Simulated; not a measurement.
# F6AuZn, HSE06: a self-consistent calculation at fixed positions

Program: an electronic-structure code (development build), plane waves with its own PAW datasets. The cell is a known structure type with other elements put in, then strained and with its atoms displaced. It was generated, and needn't be a real material.

## Input

Lengths are in Å, energies in eV and positions fractional. Keys for the starting density, mixing and convergence are left out.

```yaml
crystal:
  lattice:
    - [2.582567, 4.788893, -0.016233]
    - [-2.189601, 4.562014, 0.005995]
    - [-0.151481, -3.122418, 4.605652]
  atoms:
    - { symbol: F, position: [0.244688, 0.627342, 0.782346] }
    - { symbol: F, position: [0.916735, 0.248695, 0.777622] }
    - { symbol: F, position: [0.620487, 0.910945, 0.785458] }
    - { symbol: F, position: [0.751891, 0.377543, 0.224577] }
    - { symbol: F, position: [0.101357, 0.752993, 0.228356] }
    - { symbol: F, position: [0.378202, 0.092329, 0.218125] }
    - { symbol: Au, position: [0.999235, 0.007199, 0.008259] }
    - { symbol: Zn, position: [0.502789, 0.495437, 0.502023] }
kpoints:
  mp_grid: { grid: [3, 3, 2], shift: [0, 0, 0] }
magnetization:
  spin_polarized: false
scf:
  occupations: { method: fermi_dirac }
hamiltonian:
  pseudopotentials: { kind: paw }
  xc: hse06
basis:
  ecutwfc: 420
```

## Result

The hybrid ran on the mesh above. Its free energy and density were then corrected to a 4×5×4 mesh, by adding the change that a PBE run showed between the two meshes.

- Free energy: -21312.6419 eV per cell, -2664.0802 eV per atom (its zero depends on the PAW datasets)
- Valence electrons: 73
- k-points at the start of the run: 10
- Spin: not polarised

Electrons near each atom are the smooth valence density's integral over a sphere (radii in Å: F 0.96, Au 1.40, Zn 1.40). The spheres may overlap, only waves up to 11 Å⁻¹ are summed, and the values aren't ionic charges.

| Atom | Electrons |
|---|---|
| F 1 | 6.80 |
| F 2 | 6.78 |
| F 3 | 6.73 |
| F 4 | 6.84 |
| F 5 | 6.81 |
| F 6 | 6.75 |
| Au 7 | 19.05 |
| Zn 8 | 11.11 |

Long-wave Fourier components of the smooth valence density, as its integral over the cell times exp(-iG·r), in electrons:

| h k l | d, Å | Re | Im |
|---|---|---|---|
| 0 0 1 | 4.602 | 11.9 | -0.73 |
| 1 1 -1 | 4.418 | 5.84 | 0.52 |
| 1 0 0 | 4.182 | 6.20 | -0.39 |
| 0 1 0 | 3.931 | 6.24 | -0.86 |
| 1 1 0 | 3.860 | 25.8 | -0.83 |
| 1 0 -1 | 3.726 | 25.0 | 0.11 |
| 0 1 -1 | 3.510 | 25.0 | 0.34 |
| 1 1 -2 | 2.776 | 16.6 | 1.18 |
| 2 1 -1 | 2.715 | 3.50 | 0.24 |
| 1 0 1 | 2.704 | 15.5 | -0.45 |
| 0 1 1 | 2.648 | 16.0 | -0.72 |
| 1 2 -1 | 2.501 | 3.06 | 0.42 |
| 1 -1 0 | 2.379 | 2.42 | 0.15 |
| 1 1 1 | 2.374 | 0.82 | -1.29 |

This state isn't known to be the ground state.
